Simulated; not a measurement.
# B2Y2Au2, a composed functional: a self-consistent calculation at fixed positions

Program: an electronic-structure code (development build), plane waves with its own PAW datasets. The cell is disordered. It was generated, and needn't be a real material.

## Input

Lengths are in Å, energies in eV and positions fractional. Keys for the starting density, mixing and convergence are left out.

```yaml
crystal:
  lattice:
    - [3.838253, 0.113334, 0.378329]
    - [-0.582975, 4.552798, 0.135491]
    - [-0.282645, -0.220941, 5.838462]
  atoms:
    - { symbol: B, position: [0.756084, 0.525907, 0.52868] }
    - { symbol: B, position: [0.825562, 0.177722, 0.3774] }
    - { symbol: "Y", position: [0.435714, 0.753959, 0.249569] }
    - { symbol: "Y", position: [0.224517, 0.728507, 0.758156] }
    - { symbol: Au, position: [0.768201, 0.171334, 0.76467] }
    - { symbol: Au, position: [0.247991, 0.234615, 0.028564] }
kpoints:
  mp_grid: { grid: [5, 4, 3], shift: [0.5, 0.5, 0.0] }
magnetization:
  spin_polarized: false
scf:
  occupations: { method: fermi_dirac }
  lower_state_search: "off"
hamiltonian:
  pseudopotentials: { kind: paw }
  xc: { exchange: { pbe: 0.36, slater: 0.64 }, correlation: pbe }
basis:
  ecutwfc: 420
```

## Result

- Free energy: -33621.6944 eV per cell, -5603.6157 eV per atom (its zero depends on the PAW datasets)
- Energy extrapolated to zero smearing: -33621.6385 eV per cell
- Valence electrons: 66
- k-points at the start of the run: 30
- Spin: not polarised

Electrons near each atom are the smooth valence density's integral over a sphere (radii in Å: B 1.15, Y 1.40, Au 1.40). The spheres may overlap, only waves up to 11 Å⁻¹ are summed, and the values aren't ionic charges.

| Atom | Electrons |
|---|---|
| B 1 | 2.86 |
| B 2 | 2.51 |
| Y 3 | 9.14 |
| Y 4 | 9.22 |
| Au 5 | 18.31 |
| Au 6 | 18.24 |

Long-wave Fourier components of the smooth valence density, as its integral over the cell times exp(-iG·r), in electrons:

| h k l | d, Å | Re | Im |
|---|---|---|---|
| 0 0 1 | 5.843 | 14.1 | 12.2 |
| 0 1 0 | 4.572 | 6.61 | -14.8 |
| 1 0 0 | 3.837 | -2.50 | -5.81 |
| 0 1 1 | 3.605 | 11.3 | -8.88 |
| 0 1 -1 | 3.596 | -5.18 | -17.4 |
| 1 0 1 | 3.281 | -10.7 | -6.85 |
| 1 0 -1 | 3.138 | 10.0 | -20.4 |
| 1 -1 0 | 3.086 | -6.08 | 10.3 |
| 0 0 2 | 2.921 | -9.41 | -0.61 |
| 1 1 0 | 2.811 | 6.55 | -1.35 |
| 1 -1 1 | 2.772 | 8.72 | -12.8 |
| 1 -1 -1 | 2.687 | 10.5 | 12.7 |
| 1 1 1 | 2.571 | -17.9 | 13.0 |
| 1 1 -1 | 2.497 | -0.19 | -12.1 |

This state isn't known to be the ground state.
